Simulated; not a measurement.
# NiO2Ag2, HSE06: a self-consistent calculation at fixed positions

Program: an electronic-structure code (development build), plane waves with its own PAW datasets. The cell is strained, with displaced atoms. It was generated, and needn't be a real material.

## Input

Lengths are in Å, energies in eV and positions fractional. Keys for the starting density, mixing and convergence are left out.

```yaml
crystal:
  lattice:
    - [-0.000622, 2.928381, -0.002753]
    - [2.528656, -1.464729, 0.005341]
    - [-0.855697, 1.471955, -8.066371]
  atoms:
    - { symbol: Ni, position: [0.97324, 0.992587, 0.016342], spin: 2.0 }
    - { symbol: O, position: [0.385413, 0.605401, 0.868775], spin: 0.0 }
    - { symbol: O, position: [0.574547, 0.294703, 0.139004], spin: 0.0 }
    - { symbol: Ag, position: [0.793568, 0.191333, 0.660773], spin: 0.0 }
    - { symbol: Ag, position: [0.257188, 0.762327, 0.349588], spin: 0.0 }
kpoints:
  mp_grid: { grid: [7, 7, 3], shift: [0, 0, 0] }
magnetization:
  spin_polarized: true
scf:
  occupations: { method: methfessel_paxton, width: 0.0212 }
hamiltonian:
  pseudopotentials: { kind: paw }
  xc: hse06
basis:
  ecutwfc: 420
```

## Result

- Free energy: -22156.9058 eV per cell, -4431.3812 eV per atom (its zero depends on the PAW datasets)
- Energy extrapolated to zero smearing: -22156.9058 eV per cell
- Valence electrons: 68
- k-points at the start of the run: 74
- Spin: collinear
- Total spin moment of the cell: about 1.2 μB

Electrons near each atom are the smooth valence density's integral over a sphere (radii in Å: Ni 1.38, O 0.95, Ag 1.40). The spheres may overlap, only waves up to 11 Å⁻¹ are summed, and the values aren't ionic charges. The spin moments are the program's own, from other spheres that don't overlap.

| Atom | Electrons | Spin moment, μB |
|---|---|---|
| Ni 1 | 18.11 | 1.28 |
| O 2 | 5.64 | -0.10 |
| O 3 | 5.74 | -0.03 |
| Ag 4 | 18.03 | -0.03 |
| Ag 5 | 18.06 | -0.01 |

Long-wave Fourier components of the smooth valence density, as the integral over the cell of the density times exp(-iG·r), in electrons:

| h k l | d, Å | Re | Im |
|---|---|---|---|
| 0 0 1 | 8.064 | 4.76 | -1.28 |
| 0 0 2 | 4.032 | 2.35 | -2.27 |
| 0 0 3 | 2.688 | 27.8 | -5.56 |
| 1 -1 1 | 2.522 | 11.8 | -0.39 |
| 1 0 0 | 2.520 | 8.15 | 0.85 |
| 0 1 0 | 2.514 | 12.9 | -0.09 |
| 1 0 1 | 2.480 | -7.65 | 4.37 |
| 1 -1 0 | 2.479 | -7.36 | 7.56 |
| 0 1 -1 | 2.476 | -5.96 | -1.14 |
| 1 -1 2 | 2.340 | 17.2 | -4.13 |
| 1 0 -1 | 2.337 | 19.6 | 0.13 |
| 0 1 1 | 2.330 | 18.6 | -1.15 |
| 1 0 2 | 2.245 | 32.7 | -3.88 |
| 0 1 -2 | 2.244 | 32.4 | 8.35 |

This state isn't known to be the ground state.
